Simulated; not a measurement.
# Nd8Tl4, r2SCAN: a self-consistent calculation at fixed positions

Program: an electronic-structure code (development build), plane waves with its own PAW datasets. The cell matches entry 1538925 of the Crystallography Open Database, at 1.012 times its volume per atom.

## Input

Lengths are in Å, energies in eV and positions fractional. Keys for the starting density, mixing and convergence are left out.

```yaml
crystal:
  lattice:
    - [5.51999175, 0.0, 6.86635568]
    - [-2.75999587, 4.78045542, 0.0]
    - [5.51999175, 0.0, -6.86635568]
  atoms:
    - { symbol: Nd, position: [0.04165, 0.6667, 0.29165], spin: 3.0 }
    - { symbol: Nd, position: [0.54165, 0.6667, 0.79165], spin: 3.0 }
    - { symbol: Nd, position: [0.4583, 0.3333, 0.2083], spin: 3.0 }
    - { symbol: Nd, position: [0.9583, 0.3333, 0.7083], spin: 3.0 }
    - { symbol: Tl, position: [0.29165, 0.6667, 0.04165] }
    - { symbol: Tl, position: [0.79165, 0.6667, 0.54165] }
    - { symbol: Tl, position: [0.2083, 0.3333, 0.4583] }
    - { symbol: Tl, position: [0.7083, 0.3333, 0.9583] }
    - { symbol: Nd, position: [0.0, 0.0, 0.0], spin: 3.0 }
    - { symbol: Nd, position: [0.5, 0.0, 0.5], spin: 3.0 }
    - { symbol: Nd, position: [0.25, 0.0, 0.75], spin: 3.0 }
    - { symbol: Nd, position: [0.75, 0.0, 0.25], spin: 3.0 }
kpoints:
  mp_grid: { grid: [3, 4, 3], shift: [0.5, 0.5, 0.5] }
magnetization:
  spin_polarized: true
scf:
  occupations: { method: methfessel_paxton, width: 0.0876 }
hamiltonian:
  pseudopotentials: { kind: paw }
  xc: r2scan
basis:
  ecutwfc: 500
```

## Result

- Free energy: -104601.9457 eV per cell, -8716.8288 eV per atom (its zero depends on the PAW datasets)
- Energy extrapolated to zero smearing: -104601.9451 eV per cell
- Valence electrons: 164
- k-points at the start of the run: 18 (the crystal's symmetry wasn't imposed)
- Spin: collinear
- Total spin moment of the cell: about 29.3 μB

Electrons near each atom are the smooth valence density's integral over a sphere (radii in Å: Nd 1.40, Tl 1.40). The spheres may overlap, only waves up to 11 Å⁻¹ are summed, and the values aren't ionic charges. The spin moments are the program's own, from other spheres that don't overlap.

| Atom | Electrons | Spin moment, μB |
|---|---|---|
| Nd 1 | 11.58 | 3.40 |
| Nd 2 | 11.58 | 3.40 |
| Nd 3 | 11.58 | 3.40 |
| Nd 4 | 11.58 | 3.40 |
| Tl 5 | 11.48 | -0.11 |
| Tl 6 | 11.48 | -0.11 |
| Tl 7 | 11.48 | -0.11 |
| Tl 8 | 11.48 | -0.11 |
| Nd 9 | 11.59 | 3.71 |
| Nd 10 | 11.60 | 3.70 |
| Nd 11 | 11.59 | 3.70 |
| Nd 12 | 11.59 | 3.70 |

Long-wave Fourier components of the smooth valence density, as its integral over the cell times exp(-iG·r), in electrons:

| h k l | d, Å | Re | Im |
|---|---|---|---|
| 0 1 0 | 4.780 | -0.08 | 0.00 |
| 1 0 1 | 4.780 | -0.11 | 0.00 |
| 1 -1 1 | 4.780 | -0.11 | -0.01 |
| 1 1 -1 | 3.923 | 0.97 | -0.01 |
| 1 -1 -1 | 3.923 | -0.96 | 0.00 |
| 0 0 2 | 3.923 | 0.90 | 0.00 |
| 2 0 0 | 3.923 | -0.89 | 0.00 |
| 0 1 -2 | 3.923 | -0.97 | 0.01 |
| 2 -1 0 | 3.923 | 0.97 | 0.02 |
| 2 0 -2 | 3.433 | -32.0 | 0.00 |
| 2 1 -2 | 2.789 | 48.4 | 0.00 |
| 2 -1 -2 | 2.789 | 48.5 | 0.00 |
| 3 0 -1 | 2.789 | 48.4 | 0.00 |
| 1 0 -3 | 2.789 | 48.4 | 0.00 |

This state isn't known to be the ground state. An open f shell has many self-consistent states, and a run often ends in a higher one.
